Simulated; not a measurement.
# Rh3Y, r2SCAN: a self-consistent calculation at fixed positions

Program: an electronic-structure code (development build), plane waves with its own PAW datasets. The cell is a known structure type with other elements put in, then strained and with its atoms displaced. It was generated, and needn't be a real material.

## Input

Lengths are in Å, energies in eV and positions fractional. Keys for the starting density, mixing and convergence are left out.

```yaml
crystal:
  lattice:
    - [3.877722, -0.041787, 0.075769]
    - [-0.041787, 3.807629, 0.027486]
    - [0.075769, 0.027486, 3.845854]
  atoms:
    - { symbol: Rh, position: [0.986153, 0.502351, 0.505867] }
    - { symbol: Rh, position: [0.501502, 0.009833, 0.512345] }
    - { symbol: Rh, position: [0.50207, 0.501582, 0.965066] }
    - { symbol: "Y", position: [0.007868, 0.005302, 0.999414] }
kpoints:
  mp_grid: { grid: [5, 5, 5], shift: [0.0, 0.5, 0.0] }
magnetization:
  spin_polarized: false
scf:
  occupations: { method: cold, width: 0.2729 }
  lower_state_search: "off"
hamiltonian:
  pseudopotentials: { kind: paw }
  xc: r2scan
basis:
  ecutwfc: 500
```

## Result

- Free energy: -23106.6190 eV per cell, -5776.6547 eV per atom (its zero depends on the PAW datasets)
- Energy extrapolated to zero smearing: -23106.6187 eV per cell
- Valence electrons: 62
- k-points at the start of the run: 63
- Spin: not polarised

Electrons near each atom are the smooth valence density's integral over a sphere (radii in Å: Rh 1.40, Y 1.40). The spheres may overlap, only waves up to 11 Å⁻¹ are summed, and the values aren't ionic charges.

| Atom | Electrons |
|---|---|
| Rh 1 | 16.66 |
| Rh 2 | 16.66 |
| Rh 3 | 16.67 |
| Y 4 | 9.54 |

Long-wave Fourier components of the smooth valence density, as its integral over the cell times exp(-iG·r), in electrons:

| h k l | d, Å | Re | Im |
|---|---|---|---|
| 1 0 0 | 3.875 | -5.96 | 1.05 |
| 0 0 1 | 3.843 | -6.17 | 4.25 |
| 0 1 0 | 3.807 | -5.90 | -0.70 |
| 1 0 1 | 2.784 | -5.02 | -3.67 |
| 1 -1 0 | 2.746 | -5.10 | -1.64 |
| 0 1 1 | 2.725 | -4.84 | -1.33 |
| 1 1 0 | 2.686 | -5.07 | -0.62 |
| 0 1 -1 | 2.684 | -4.84 | 2.10 |
| 1 0 -1 | 2.676 | -4.79 | 1.45 |
| 1 -1 1 | 2.253 | 27.0 | 1.97 |
| 1 1 1 | 2.242 | 26.8 | 0.37 |
| 1 -1 -1 | 2.216 | 26.3 | 0.30 |
| 1 1 -1 | 2.163 | 25.4 | -1.21 |
| 2 0 0 | 1.937 | 21.5 | 0.58 |

This state isn't known to be the ground state.
